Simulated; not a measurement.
# Cu3SeCo4, a composed functional: a self-consistent calculation at fixed positions

Program: an electronic-structure code (development build), plane waves with its own PAW datasets. The cell is a known structure type with other elements put in, then strained and with its atoms displaced. It was generated, and needn't be a real material.

## Input

Lengths are in Å, energies in eV and positions fractional. Keys for the starting density, mixing and convergence are left out.

```yaml
crystal:
  lattice:
    - [5.098193, -0.03849, 0.018436]
    - [-0.03849, 4.921521, -0.108528]
    - [0.018436, -0.108528, 4.871739]
  atoms:
    - { symbol: Cu, position: [0.997445, 0.512477, 0.517968] }
    - { symbol: Cu, position: [0.492027, 0.994632, 0.485656] }
    - { symbol: Cu, position: [0.513662, 0.494795, 0.990679] }
    - { symbol: Se, position: [0.501552, 0.507556, 0.47876] }
    - { symbol: Co, position: [0.262734, 0.263539, 0.246555] }
    - { symbol: Co, position: [0.246092, 0.746973, 0.744201] }
    - { symbol: Co, position: [0.735293, 0.750552, 0.265022] }
    - { symbol: Co, position: [0.751373, 0.259279, 0.744867] }
kpoints:
  mp_grid: { grid: [2, 2, 2], shift: [0, 0, 0] }
magnetization:
  spin_polarized: false
scf:
  occupations: { method: fermi_dirac }
hamiltonian:
  pseudopotentials: { kind: paw }
  xc:
    exchange: pbe
    correlation: pbe
    exx: [{ coeff: 0.186, omega: 1.169 }, { coeff: 0.098 }]
basis:
  ecutwfc: 420
```

## Result

The hybrid ran on the mesh above. Its free energy and density were then corrected to a 4×4×4 mesh, by adding the change that a PBE run showed between the two meshes.

- Free energy: -45826.9752 eV per cell, -5728.3719 eV per atom (its zero depends on the PAW datasets)
- Valence electrons: 141
- k-points at the start of the run: 8
- Spin: not polarised

Electrons near each atom are the smooth valence density's integral over a sphere (radii in Å: Cu 1.40, Se 1.40, Co 1.39). The spheres may overlap, only waves up to 11 Å⁻¹ are summed, and the values aren't ionic charges.

| Atom | Electrons |
|---|---|
| Cu 1 | 19.47 |
| Cu 2 | 19.52 |
| Cu 3 | 19.57 |
| Se 4 | 16.51 |
| Co 5 | 17.27 |
| Co 6 | 17.21 |
| Co 7 | 17.57 |
| Co 8 | 17.16 |

Long-wave Fourier components of the smooth valence density, as its integral over the cell times exp(-iG·r), in electrons:

| h k l | d, Å | Re | Im |
|---|---|---|---|
| 1 0 0 | 5.098 | -32.9 | 1.01 |
| 0 1 0 | 4.918 | -32.9 | 2.07 |
| 0 0 1 | 4.868 | -32.4 | -0.36 |
| 1 -1 0 | 3.566 | -3.83 | -2.49 |
| 0 1 -1 | 3.539 | -3.94 | -2.04 |
| 1 0 1 | 3.533 | -3.93 | 6.90 |
| 1 1 0 | 3.513 | -3.55 | -1.11 |
| 1 0 -1 | 3.509 | -3.46 | -6.39 |
| 0 1 1 | 3.385 | -3.98 | -6.74 |
| 1 -1 1 | 2.929 | 34.4 | -51.2 |
| 1 1 -1 | 2.885 | 31.2 | -47.9 |
| 1 -1 -1 | 2.828 | 29.5 | 49.0 |
| 1 1 1 | 2.813 | 32.8 | 47.9 |
| 2 0 0 | 2.549 | 3.84 | -1.39 |

This state isn't known to be the ground state.
